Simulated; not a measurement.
# CaLiCo2F8, a composed functional: a self-consistent calculation at fixed positions

Program: an electronic-structure code (development build), plane waves with its own PAW datasets. The cell is a crystal's, with a point defect. It was generated, and needn't be a real material.

## Input

Lengths are in Å, energies in eV and positions fractional. Keys for the starting density, mixing and convergence are left out.

```yaml
crystal:
  lattice:
    - [5.523776, 0.013669, 0.01474]
    - [0.011697, 4.736381, -0.018314]
    - [-2.299391, -0.025625, 5.143182]
  atoms:
    - { symbol: Ca, position: [0.506174, 0.50211, 0.001421] }
    - { symbol: Li, position: [0.500053, 0.000659, 0.499029] }
    - { symbol: Co, position: [0.003104, 0.9968, 0.003226] }
    - { symbol: Co, position: [0.002436, 0.497896, 0.506427] }
    - { symbol: F, position: [0.860935, 0.802047, 0.668493] }
    - { symbol: F, position: [0.142145, 0.284813, 0.836639] }
    - { symbol: F, position: [0.150852, 0.20646, 0.332426] }
    - { symbol: F, position: [0.853455, 0.71072, 0.161165] }
    - { symbol: F, position: [0.327258, 0.680458, 0.627121] }
    - { symbol: F, position: [0.669466, 0.192074, 0.878904] }
    - { symbol: F, position: [0.670067, 0.319893, 0.373821] }
    - { symbol: F, position: [0.320839, 0.817264, 0.126085] }
kpoints:
  mp_grid: { grid: [4, 4, 4], shift: [0.0, 0.0, 0.5] }
magnetization:
  spin_polarized: false
scf:
  occupations: { method: fermi_dirac }
  lower_state_search: "off"
hamiltonian:
  pseudopotentials: { kind: paw }
  xc: { exchange: { rpbe: 0.63, slater: 0.37 }, correlation: vwn5 }
basis:
  ecutwfc: 420
```

## Result

- Free energy: -18759.2654 eV per cell, -1563.2721 eV per atom (its zero depends on the PAW datasets)
- Energy extrapolated to zero smearing: -18759.1846 eV per cell
- Valence electrons: 103
- k-points at the start of the run: 32
- Spin: not polarised

Electrons near each atom are the smooth valence density's integral over a sphere (radii in Å: Ca 1.40, Li 1.40, Co 1.39, F 0.96). The spheres may overlap, only waves up to 11 Å⁻¹ are summed, and the values aren't ionic charges.

| Atom | Electrons |
|---|---|
| Ca 1 | 9.30 |
| Li 2 | 3.16 |
| Co 3 | 17.28 |
| Co 4 | 17.07 |
| F 5 | 6.70 |
| F 6 | 6.74 |
| F 7 | 6.70 |
| F 8 | 6.75 |
| F 9 | 6.76 |
| F 10 | 6.77 |
| F 11 | 6.75 |
| F 12 | 6.78 |

Long-wave Fourier components of the smooth valence density, as its integral over the cell times exp(-iG·r), in electrons:

| h k l | d, Å | Re | Im |
|---|---|---|---|
| 0 0 1 | 5.149 | 6.01 | 0.16 |
| 1 0 0 | 5.049 | 23.4 | -0.63 |
| 0 1 0 | 4.736 | -4.99 | -0.11 |
| 1 0 -1 | 4.676 | -4.79 | -0.20 |
| 0 1 -1 | 3.499 | 21.7 | 1.11 |
| 0 1 1 | 3.473 | 21.6 | -0.18 |
| 1 1 0 | 3.457 | 6.44 | -0.05 |
| 1 -1 0 | 3.452 | 3.85 | -1.20 |
| 1 1 -1 | 3.341 | 38.9 | -0.31 |
| 1 -1 -1 | 3.314 | 39.1 | -0.73 |
| 1 0 1 | 3.041 | -3.71 | 1.05 |
| 1 0 -2 | 2.799 | 14.7 | 2.22 |
| 2 0 -1 | 2.750 | 3.60 | -2.20 |
| 0 0 2 | 2.575 | 19.9 | -1.50 |

This state isn't known to be the ground state.
